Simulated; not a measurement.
# RbIP3, a composed functional: a self-consistent calculation at fixed positions

Program: an electronic-structure code (development build), plane waves with its own PAW datasets. The cell is a known structure type with other elements put in, at an estimated volume. It was generated, and needn't be a real material.

## Input

Lengths are in Å, energies in eV and positions fractional. Keys for the starting density, mixing and convergence are left out.

```yaml
crystal:
  lattice:
    - [4.923551, 0.0, 0.0]
    - [0.0, 4.923551, 0.0]
    - [0.0, 0.0, 4.923551]
  atoms:
    - { symbol: Rb, position: [0.0, 0.0, 0.0] }
    - { symbol: I, position: [0.5, 0.5, 0.5] }
    - { symbol: P, position: [0.5, 0.5, 0.0] }
    - { symbol: P, position: [0.0, 0.5, 0.5] }
    - { symbol: P, position: [0.5, 0.0, 0.5] }
kpoints:
  mp_grid: { grid: [2, 2, 2], shift: [0, 0, 0] }
magnetization:
  spin_polarized: false
scf:
  occupations: { method: fermi_dirac }
hamiltonian:
  pseudopotentials: { kind: paw }
  xc: { exchange: pbesol, correlation: pbesol, exx: { coeff: 0.34 } }
basis:
  ecutwfc: 420
```

## Result

The hybrid ran on the mesh above. Its free energy and density were then corrected to a 4×4×4 mesh, by adding the change that a PBEsol run showed between the two meshes.

- Free energy: -12941.4466 eV per cell, -2588.2893 eV per atom (its zero depends on the PAW datasets)
- Valence electrons: 41
- k-points at the start of the run: 4
- Spin: not polarised

Electrons near each atom are the smooth valence density's integral over a sphere (radii in Å: Rb 1.40, I 1.40, P 1.39). The spheres may overlap, only waves up to 11 Å⁻¹ are summed, and the values aren't ionic charges.

| Atom | Electrons |
|---|---|
| Rb 1 | 7.47 |
| I 2 | 15.33 |
| P 3 | 4.42 |
| P 4 | 4.42 |
| P 5 | 4.42 |

Long-wave Fourier components of the smooth valence density, as its integral over the cell times exp(-iG·r), in electrons:

| h k l | d, Å | Re | Im |
|---|---|---|---|
| 0 0 1 | 4.924 | -10.3 | 0.00 |
| 0 1 0 | 4.924 | -10.3 | 0.00 |
| 1 0 0 | 4.924 | -10.3 | 0.00 |
| 0 1 1 | 3.482 | 13.6 | 0.00 |
| 0 1 -1 | 3.482 | 13.6 | 0.00 |
| 1 0 1 | 3.482 | 13.6 | 0.00 |
| 1 0 -1 | 3.482 | 13.6 | 0.00 |
| 1 1 0 | 3.482 | 13.6 | 0.00 |
| 1 -1 0 | 3.482 | 13.6 | 0.00 |
| 1 1 1 | 2.843 | -1.12 | 0.00 |
| 1 1 -1 | 2.843 | -1.12 | 0.00 |
| 1 -1 1 | 2.843 | -1.12 | 0.00 |
| 1 -1 -1 | 2.843 | -1.12 | 0.00 |
| 0 0 2 | 2.462 | 14.2 | 0.00 |

This state isn't known to be the ground state.
